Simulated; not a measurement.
# F4Er2C4, r2SCAN: a self-consistent calculation at fixed positions

Program: an electronic-structure code (development build), plane waves with its own PAW datasets. The cell is a known structure type with other elements put in, at an estimated volume. It was generated, and needn't be a real material.

## Input

Lengths are in Å, energies in eV and positions fractional. Keys for the starting density, mixing and convergence are left out.

```yaml
crystal:
  lattice:
    - [5.635034, 0.0, 0.0]
    - [0.0, 5.635034, 0.0]
    - [0.0, 0.0, 3.70516]
  atoms:
    - { symbol: F, position: [0.3624, 0.8624, 0.5] }
    - { symbol: F, position: [0.1376, 0.3624, 0.5] }
    - { symbol: F, position: [0.6376, 0.1376, 0.5] }
    - { symbol: F, position: [0.8624, 0.6376, 0.5] }
    - { symbol: Er, position: [0.0, 0.0, 0.0] }
    - { symbol: Er, position: [0.5, 0.5, 0.0] }
    - { symbol: C, position: [0.1619, 0.6619, 0.5] }
    - { symbol: C, position: [0.3381, 0.1619, 0.5] }
    - { symbol: C, position: [0.8381, 0.3381, 0.5] }
    - { symbol: C, position: [0.6619, 0.8381, 0.5] }
kpoints:
  mp_grid: { grid: [3, 3, 5], shift: [0.5, 0.5, 0.0] }
magnetization:
  spin_polarized: false
scf:
  occupations: { method: cold, width: 0.0145 }
hamiltonian:
  pseudopotentials: { kind: paw }
  xc: r2scan
basis:
  ecutwfc: 500
```

## Result

- Free energy: -28409.9408 eV per cell, -2840.9941 eV per atom (its zero depends on the PAW datasets)
- Energy extrapolated to zero smearing: -28409.9413 eV per cell
- Valence electrons: 88
- k-points at the start of the run: 23 (the crystal's symmetry wasn't imposed)
- Spin: not polarised

Electrons near each atom are the smooth valence density's integral over a sphere (radii in Å: F 0.96, Er 1.40, C 1.06). The spheres may overlap, only waves up to 11 Å⁻¹ are summed, and the values aren't ionic charges.

| Atom | Electrons |
|---|---|
| F 1 | 6.86 |
| F 2 | 6.86 |
| F 3 | 6.86 |
| F 4 | 6.86 |
| Er 5 | 19.92 |
| Er 6 | 19.92 |
| C 7 | 3.71 |
| C 8 | 3.71 |
| C 9 | 3.71 |
| C 10 | 3.71 |

Long-wave Fourier components of the smooth valence density, as its integral over the cell times exp(-iG·r), in electrons:

| h k l | d, Å | Re | Im |
|---|---|---|---|
| 1 1 0 | 3.985 | 20.6 | 0.00 |
| 1 -1 0 | 3.985 | 20.6 | 0.00 |
| 0 0 1 | 3.705 | -1.22 | 0.00 |
| 0 2 0 | 2.817 | 20.6 | 0.00 |
| 2 0 0 | 2.817 | 20.6 | 0.00 |
| 1 1 1 | 2.713 | 37.7 | 0.00 |
| 1 1 -1 | 2.713 | 37.7 | 0.00 |
| 1 -1 1 | 2.713 | 37.7 | 0.00 |
| 1 -1 -1 | 2.713 | 37.7 | 0.00 |
| 1 2 0 | 2.520 | 8.43 | 0.00 |
| 1 -2 0 | 2.520 | -8.42 | 0.00 |
| 2 1 0 | 2.520 | -8.43 | 0.00 |
| 2 -1 0 | 2.520 | 8.42 | 0.00 |
| 0 2 1 | 2.243 | 28.7 | 0.00 |

This state isn't known to be the ground state.
